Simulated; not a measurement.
# NOCH5, PBE: a self-consistent calculation at fixed positions

Program: an electronic-structure code (development build), plane waves with its own PAW datasets. The system is an isolated atom, molecule or cluster in a periodic box.

## Input

Lengths are in Å, energies in eV and positions fractional. Keys for the starting density, mixing and convergence are left out.

```yaml
crystal:
  lattice:
    - [12.20206, 0.0, 0.0]
    - [0.0, 11.073073, 0.0]
    - [0.0, 0.0, 12.196321]
  atoms:
    - { symbol: "N", position: [0.541573681, 0.46572346, 0.607851722] }
    - { symbol: O, position: [0.449238936, 0.432557329, 0.548673295] }
    - { symbol: C, position: [0.462569105, 0.475202816, 0.440002461] }
    - { symbol: H, position: [0.54719857, 0.555129197, 0.604739879] }
    - { symbol: H, position: [0.608036173, 0.431927636, 0.571085061] }
    - { symbol: H, position: [0.535936075, 0.435284973, 0.404182698] }
    - { symbol: H, position: [0.469586325, 0.568072364, 0.438960982] }
    - { symbol: H, position: [0.391963827, 0.446076073, 0.392148278] }
kpoints:
  mp_grid: { grid: [1, 1, 1], shift: [0.0, 0.0, 0.0] }
magnetization:
  spin_polarized: false
scf:
  occupations: { method: cold, width: 0.09 }
  lower_state_search: "off"
hamiltonian:
  pseudopotentials: { kind: paw }
  xc: pbe
basis:
  ecutwfc: 420
```

## Result

- Free energy: -1280.1632 eV per cell, -160.0204 eV per atom (its zero depends on the PAW datasets)
- Energy extrapolated to zero smearing: -1280.1632 eV per cell
- Valence electrons: 20
- k-points at the start of the run: 1
- Spin: not polarised

Electrons near each atom are the smooth valence density's integral over a sphere (radii in Å: N 1.02, O 0.95, C 1.06, H 0.66). The spheres may overlap, only waves up to 11 Å⁻¹ are summed, and the values aren't ionic charges.

| Atom | Electrons |
|---|---|
| N 1 | 5.59 |
| O 2 | 5.96 |
| C 3 | 4.86 |
| H 4 | 1.02 |
| H 5 | 1.01 |
| H 6 | 0.89 |
| H 7 | 0.96 |
| H 8 | 0.88 |

Long-wave Fourier components of the smooth valence density, as its integral over the cell times exp(-iG·r), in electrons:

| h k l | d, Å | Re | Im |
|---|---|---|---|
| 1 0 0 | 12.202 | -18.4 | -1.28 |
| 0 0 1 | 12.196 | -17.0 | 3.05 |
| 0 1 0 | 11.073 | -18.3 | -4.54 |
| 1 0 1 | 8.626 | 14.5 | -1.46 |
| 1 0 -1 | 8.626 | 16.9 | 4.26 |
| 1 1 0 | 8.200 | 16.3 | 5.24 |
| 1 -1 0 | 8.200 | 17.4 | -3.01 |
| 0 1 1 | 8.198 | 16.5 | 1.14 |
| 0 1 -1 | 8.198 | 14.6 | 6.72 |
| 1 1 1 | 6.805 | -13.6 | -2.11 |
| 1 1 -1 | 6.805 | -14.1 | -7.50 |
| 1 -1 1 | 6.805 | -12.8 | 4.89 |
| 1 -1 -1 | 6.805 | -17.0 | -0.20 |
| 2 0 0 | 6.101 | 14.3 | 2.21 |

This state isn't known to be the ground state.
